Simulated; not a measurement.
# Ag4Se6Bi2, RPBE: a self-consistent calculation at fixed positions

Program: an electronic-structure code (development build), plane waves with its own PAW datasets. The cell is a known structure type with other elements put in, at an estimated volume. It was generated, and needn't be a real material.

## Input

Lengths are in Å, energies in eV and positions fractional. Keys for the starting density, mixing and convergence are left out.

```yaml
crystal:
  lattice:
    - [6.363144, 3.820261, 0.0]
    - [6.363144, -3.820261, 0.0]
    - [0.0, 0.0, -6.84722]
  atoms:
    - { symbol: Ag, position: [0.998, 0.306, 0.027] }
    - { symbol: Ag, position: [0.002, 0.694, 0.527] }
    - { symbol: Ag, position: [0.694, 0.002, 0.027] }
    - { symbol: Ag, position: [0.306, 0.998, 0.527] }
    - { symbol: Se, position: [0.319, 0.681, 0.689] }
    - { symbol: Se, position: [0.681, 0.319, 0.189] }
    - { symbol: Se, position: [0.948, 0.336, 0.596] }
    - { symbol: Se, position: [0.052, 0.664, 0.096] }
    - { symbol: Se, position: [0.664, 0.052, 0.596] }
    - { symbol: Se, position: [0.336, 0.948, 0.096] }
    - { symbol: Bi, position: [0.405, 0.595, 0.048] }
    - { symbol: Bi, position: [0.595, 0.405, 0.548] }
kpoints:
  mp_grid: { grid: [3, 3, 3], shift: [0.0, 0.0, 0.5] }
magnetization:
  spin_polarized: false
scf:
  occupations: { method: fermi_dirac }
  lower_state_search: "off"
hamiltonian:
  pseudopotentials: { kind: paw }
  xc: rpbe
basis:
  ecutwfc: 420
```

## Result

- Free energy: -88063.5583 eV per cell, -7338.6299 eV per atom (its zero depends on the PAW datasets)
- Energy extrapolated to zero smearing: -88063.4493 eV per cell
- Valence electrons: 202
- k-points at the start of the run: 8
- Spin: not polarised

Electrons near each atom are the smooth valence density's integral over a sphere (radii in Å: Ag 1.40, Se 1.40, Bi 1.40). The spheres may overlap, only waves up to 11 Å⁻¹ are summed, and the values aren't ionic charges.

| Atom | Electrons |
|---|---|
| Ag 1 | 17.92 |
| Ag 2 | 17.92 |
| Ag 3 | 17.92 |
| Ag 4 | 17.92 |
| Se 5 | 15.41 |
| Se 6 | 15.41 |
| Se 7 | 15.07 |
| Se 8 | 15.07 |
| Se 9 | 15.07 |
| Se 10 | 15.07 |
| Bi 11 | 13.25 |
| Bi 12 | 13.25 |

Long-wave Fourier components of the smooth valence density, as its integral over the cell times exp(-iG·r), in electrons:

| h k l | d, Å | Re | Im |
|---|---|---|---|
| 0 1 0 | 6.551 | 2.14 | 0.00 |
| 1 0 0 | 6.551 | 2.14 | 0.00 |
| 1 1 0 | 6.363 | 18.9 | 0.00 |
| 0 1 1 | 4.733 | -5.98 | -0.73 |
| 0 1 -1 | 4.733 | 5.98 | -0.73 |
| 1 0 1 | 4.733 | 5.98 | 0.73 |
| 1 0 -1 | 4.733 | -5.98 | 0.73 |
| 1 -1 0 | 3.820 | -68.0 | 0.00 |
| 1 2 0 | 3.709 | -72.5 | 0.00 |
| 2 1 0 | 3.709 | -72.5 | 0.00 |
| 0 0 2 | 3.424 | 66.4 | -88.7 |
| 1 -1 1 | 3.336 | -20.2 | 34.0 |
| 1 -1 -1 | 3.336 | 20.2 | 34.0 |
| 0 2 0 | 3.275 | 5.50 | 0.00 |

This state isn't known to be the ground state.
